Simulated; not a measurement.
# Dy3Li4N6Ge2, PBE: a self-consistent calculation at fixed positions

Program: an electronic-structure code (development build), plane waves with its own PAW datasets. The cell is a known structure type with other elements put in, then strained and with its atoms displaced. It was generated, and needn't be a real material.

## Input

Lengths are in Å, energies in eV and positions fractional. Keys for the starting density, mixing and convergence are left out.

```yaml
crystal:
  lattice:
    - [2.97752, 4.856371, -0.007514]
    - [2.949892, -4.839443, 0.012346]
    - [0.131069, 0.012897, -6.086661]
  atoms:
    - { symbol: Dy, position: [0.998158, 0.00901, 0.004288] }
    - { symbol: Li, position: [0.540941, 0.176644, 0.88354] }
    - { symbol: Li, position: [0.817478, 0.462015, 0.107152] }
    - { symbol: Li, position: [0.465149, 0.822551, 0.119776] }
    - { symbol: Li, position: [0.191257, 0.547078, 0.88396] }
    - { symbol: Dy, position: [0.192418, 0.819969, 0.505572] }
    - { symbol: Dy, position: [0.804805, 0.19517, 0.497847] }
    - { symbol: "N", position: [0.534981, 0.853097, 0.804855] }
    - { symbol: "N", position: [0.133916, 0.444707, 0.203687] }
    - { symbol: "N", position: [0.452632, 0.140899, 0.204108] }
    - { symbol: "N", position: [0.851957, 0.547372, 0.793649] }
    - { symbol: "N", position: [0.288419, 0.29088, 0.63104] }
    - { symbol: "N", position: [0.703756, 0.697422, 0.369418] }
    - { symbol: Ge, position: [0.607375, 0.611065, 0.678498] }
    - { symbol: Ge, position: [0.387358, 0.382169, 0.328032] }
kpoints:
  mp_grid: { grid: [4, 4, 3], shift: [0.0, 0.5, 0.0] }
magnetization:
  spin_polarized: false
scf:
  occupations: { method: fermi_dirac }
  lower_state_search: "off"
hamiltonian:
  pseudopotentials: { kind: paw }
  xc: pbe
basis:
  ecutwfc: 420
```

## Result

- Free energy: -43526.4647 eV per cell, -2901.7643 eV per atom (its zero depends on the PAW datasets)
- Energy extrapolated to zero smearing: -43525.3291 eV per cell
- Valence electrons: 130
- k-points at the start of the run: 24
- Spin: not polarised

Electrons near each atom are the smooth valence density's integral over a sphere (radii in Å: Dy 1.40, Li 1.40, N 1.02, Ge 1.40). The spheres may overlap, only waves up to 11 Å⁻¹ are summed, and the values aren't ionic charges.

| Atom | Electrons |
|---|---|
| Dy 1 | 17.97 |
| Li 2 | 3.81 |
| Li 3 | 3.74 |
| Li 4 | 3.78 |
| Li 5 | 3.74 |
| Dy 6 | 18.07 |
| Dy 7 | 18.07 |
| N 8 | 5.01 |
| N 9 | 4.96 |
| N 10 | 5.03 |
| N 11 | 5.02 |
| N 12 | 4.92 |
| N 13 | 4.91 |
| Ge 14 | 14.68 |
| Ge 15 | 14.71 |

Long-wave Fourier components of the smooth valence density, as its integral over the cell times exp(-iG·r), in electrons:

| h k l | d, Å | Re | Im |
|---|---|---|---|
| 0 0 1 | 6.087 | -21.8 | 0.15 |
| 1 0 0 | 5.069 | 1.50 | -0.11 |
| 0 1 0 | 5.044 | 3.20 | -1.98 |
| 1 -1 0 | 4.848 | 11.8 | -0.53 |
| 1 0 1 | 3.934 | -1.47 | -0.21 |
| 0 1 1 | 3.913 | -4.49 | -0.42 |
| 1 0 -1 | 3.858 | 22.8 | 1.32 |
| 0 1 -1 | 3.854 | 24.5 | 1.14 |
| 1 -1 1 | 3.800 | 15.2 | 2.07 |
| 1 -1 -1 | 3.784 | 14.9 | 2.98 |
| 0 0 2 | 3.043 | 15.8 | -0.52 |
| 1 1 0 | 2.963 | 22.1 | -2.50 |
| 2 -1 0 | 2.844 | -16.6 | -0.54 |
| 1 -2 0 | 2.831 | -17.7 | -0.25 |

This state isn't known to be the ground state.
